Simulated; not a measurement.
# S5, PBE: a self-consistent calculation at fixed positions

Program: an electronic-structure code (development build), plane waves with its own PAW datasets. The cell is a crystal's, with a point defect. It was generated, and needn't be a real material.

## Input

Lengths are in Å, energies in eV and positions fractional. Keys for the starting density, mixing and convergence are left out.

```yaml
crystal:
  lattice:
    - [5.506137, 3.264752, 1.33325]
    - [-5.234263, 2.774551, 1.375847]
    - [-0.28859, -6.096694, 1.481219]
  atoms:
    - { symbol: S, position: [0.545487, 0.325494, 0.238176] }
    - { symbol: S, position: [0.301498, 0.610123, 0.373883] }
    - { symbol: S, position: [0.349529, 0.237211, 0.552791] }
    - { symbol: S, position: [0.415689, 0.686521, 0.743586] }
    - { symbol: S, position: [0.715964, 0.836566, 0.496576] }
kpoints:
  mp_grid: { grid: [5, 5, 5], shift: [0.0, 0.0, 0.0] }
magnetization:
  spin_polarized: false
scf:
  occupations: { method: fermi_dirac }
  lower_state_search: "off"
hamiltonian:
  pseudopotentials: { kind: paw }
  xc: pbe
basis:
  ecutwfc: 420
```

## Result

- Free energy: -4507.1110 eV per cell, -901.4222 eV per atom (its zero depends on the PAW datasets)
- Energy extrapolated to zero smearing: -4507.0658 eV per cell
- Valence electrons: 30
- k-points at the start of the run: 63
- Spin: not polarised

Electrons near each atom are the smooth valence density's integral over a sphere (radii in Å: S 1.32). The spheres may overlap, only waves up to 11 Å⁻¹ are summed, and the values aren't ionic charges.

| Atom | Electrons |
|---|---|
| S 1 | 4.97 |
| S 2 | 5.97 |
| S 3 | 4.97 |
| S 4 | 5.57 |
| S 5 | 5.46 |

Long-wave Fourier components of the smooth valence density, as its integral over the cell times exp(-iG·r), in electrons:

| h k l | d, Å | Re | Im |
|---|---|---|---|
| 1 0 -1 | 5.492 | 2.60 | 1.72 |
| 1 -1 0 | 5.353 | 5.45 | 4.31 |
| 0 1 -1 | 5.075 | 4.18 | -4.78 |
| 0 0 1 | 3.844 | -9.12 | -1.47 |
| 1 0 0 | 3.813 | -10.1 | -3.43 |
| 0 1 0 | 3.776 | -3.55 | 1.74 |
| 2 -1 -1 | 3.206 | -2.40 | 0.63 |
| 1 -1 -1 | 3.190 | -0.21 | -2.83 |
| 1 -1 1 | 3.059 | -5.50 | -1.85 |
| 1 1 -1 | 3.039 | -0.89 | -0.83 |
| 1 1 -2 | 3.028 | -7.63 | -1.59 |
| 1 -2 1 | 2.958 | -4.74 | -0.54 |
| 2 0 -2 | 2.746 | -5.32 | 1.79 |
| 1 0 -2 | 2.743 | 1.61 | 0.70 |

This state isn't known to be the ground state.
